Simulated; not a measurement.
# Mg4Gd2, PBE: a self-consistent calculation at fixed positions

Program: an electronic-structure code (development build), plane waves with its own PAW datasets. The cell is strained, with displaced atoms. It was generated, and needn't be a real material.

## Input

Lengths are in Å, energies in eV and positions fractional. Keys for the starting density, mixing and convergence are left out.

```yaml
crystal:
  lattice:
    - [0.056172, 4.365768, 4.291067]
    - [4.265549, -0.003784, 4.351024]
    - [4.269326, 4.429502, -0.007562]
  atoms:
    - { symbol: Mg, position: [0.650904, 0.595648, 0.621854] }
    - { symbol: Mg, position: [0.119009, 0.629764, 0.618355] }
    - { symbol: Mg, position: [0.633178, 0.612608, 0.154677] }
    - { symbol: Mg, position: [0.620872, 0.107016, 0.639536] }
    - { symbol: Gd, position: [0.997545, 0.012363, 0.977382] }
    - { symbol: Gd, position: [0.245241, 0.248786, 0.25819] }
kpoints:
  mp_grid: { grid: [4, 4, 4], shift: [0.5, 0.5, 0.0] }
magnetization:
  spin_polarized: false
scf:
  occupations: { method: fermi_dirac }
  lower_state_search: "off"
hamiltonian:
  pseudopotentials: { kind: paw }
  xc: pbe
basis:
  ecutwfc: 420
```

## Result

- Free energy: -26346.3025 eV per cell, -4391.0504 eV per atom (its zero depends on the PAW datasets)
- Energy extrapolated to zero smearing: -26345.4001 eV per cell
- Valence electrons: 76
- k-points at the start of the run: 32
- Spin: not polarised

Electrons near each atom are the smooth valence density's integral over a sphere (radii in Å: Mg 1.40, Gd 1.40). The spheres may overlap, only waves up to 11 Å⁻¹ are summed, and the values aren't ionic charges.

| Atom | Electrons |
|---|---|
| Mg 1 | 8.96 |
| Mg 2 | 8.94 |
| Mg 3 | 8.94 |
| Mg 4 | 8.94 |
| Gd 5 | 15.79 |
| Gd 6 | 15.79 |

Long-wave Fourier components of the smooth valence density, as its integral over the cell times exp(-iG·r), in electrons:

| h k l | d, Å | Re | Im |
|---|---|---|---|
| 0 0 1 | 5.015 | 0.29 | -1.03 |
| 0 1 0 | 5.011 | 1.65 | -4.16 |
| 1 1 1 | 5.006 | 1.83 | 4.10 |
| 1 0 0 | 4.919 | 4.06 | -0.66 |
| 1 0 1 | 4.399 | -0.60 | 2.28 |
| 1 1 0 | 4.324 | -0.83 | -1.43 |
| 0 1 1 | 4.239 | 2.47 | 1.57 |
| 0 1 -1 | 3.108 | 21.6 | -4.39 |
| 1 1 2 | 3.074 | 21.5 | 3.99 |
| 2 1 1 | 3.060 | 21.2 | 0.46 |
| 1 2 1 | 3.046 | 21.5 | -3.23 |
| 1 -1 0 | 3.031 | 20.7 | -1.98 |
| 1 0 -1 | 3.008 | 20.8 | -1.86 |
| 1 0 2 | 2.658 | 22.5 | 17.4 |

This state isn't known to be the ground state.
